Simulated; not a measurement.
# Ag3Sb3Au3, r2SCAN: a self-consistent calculation at fixed positions

Program: an electronic-structure code (development build), plane waves with its own PAW datasets. The cell is a known structure type with other elements put in, at an estimated volume, with no exact symmetry. It was generated, and needn't be a real material.

## Input

Lengths are in Å, energies in eV and positions fractional. Keys for the starting density, mixing and convergence are left out.

```yaml
crystal:
  lattice:
    - [3.75531422, 6.27217402, 0.02708285]
    - [-3.56340298, 6.16137444, 0.01185914]
    - [0.00897827, 0.01325952, 4.50006834]
  atoms:
    - { symbol: Ag, position: [0.18108, 0.824777, 0.552523] }
    - { symbol: Ag, position: [0.725151, 0.005154, 0.506879] }
    - { symbol: Ag, position: [0.007049, 0.266698, 0.486154] }
    - { symbol: Sb, position: [0.966141, 0.975032, 0.004379] }
    - { symbol: Sb, position: [0.364577, 0.312932, 0.455403] }
    - { symbol: Sb, position: [0.703363, 0.626056, 0.471886] }
    - { symbol: Au, position: [0.598263, 0.436657, 0.043319] }
    - { symbol: Au, position: [0.407325, 0.001678, 0.912692] }
    - { symbol: Au, position: [0.99505, 0.568396, 0.01901] }
kpoints:
  mp_grid: { grid: [3, 3, 4], shift: [0.0, 0.5, 0.5] }
magnetization:
  spin_polarized: false
scf:
  occupations: { method: gaussian, width: 0.0331 }
  lower_state_search: "off"
hamiltonian:
  pseudopotentials: { kind: paw }
  xc: r2scan
basis:
  ecutwfc: 500
```

## Result

- Free energy: -81796.1960 eV per cell, -9088.4662 eV per atom (its zero depends on the PAW datasets)
- Energy extrapolated to zero smearing: -81796.1948 eV per cell
- Valence electrons: 159
- k-points at the start of the run: 18
- Spin: not polarised

Electrons near each atom are the smooth valence density's integral over a sphere (radii in Å: Ag 1.40, Sb 1.40, Au 1.40). The spheres may overlap, only waves up to 11 Å⁻¹ are summed, and the values aren't ionic charges.

| Atom | Electrons |
|---|---|
| Ag 1 | 18.13 |
| Ag 2 | 18.22 |
| Ag 3 | 18.18 |
| Sb 4 | 13.18 |
| Sb 5 | 13.06 |
| Sb 6 | 13.15 |
| Au 7 | 17.77 |
| Au 8 | 17.70 |
| Au 9 | 17.78 |

Long-wave Fourier components of the smooth valence density, as its integral over the cell times exp(-iG·r), in electrons:

| h k l | d, Å | Re | Im |
|---|---|---|---|
| 1 0 0 | 6.391 | 11.0 | 7.04 |
| 0 1 0 | 6.222 | 7.76 | -2.70 |
| 1 1 0 | 6.215 | -0.65 | -1.88 |
| 0 0 1 | 4.500 | -14.1 | 0.91 |
| 1 0 1 | 3.691 | 4.18 | -1.56 |
| 1 0 -1 | 3.668 | -14.5 | 2.15 |
| 1 -1 0 | 3.658 | 0.20 | -15.7 |
| 1 1 1 | 3.655 | 2.74 | -1.27 |
| 2 1 0 | 3.653 | 1.15 | -2.76 |
| 0 1 -1 | 3.647 | -3.33 | -10.4 |
| 0 1 1 | 3.646 | -17.9 | 23.4 |
| 1 1 -1 | 3.635 | -3.41 | 1.70 |
| 1 2 0 | 3.559 | 4.81 | 18.9 |
| 2 0 0 | 3.195 | 12.9 | -6.92 |

This state isn't known to be the ground state.
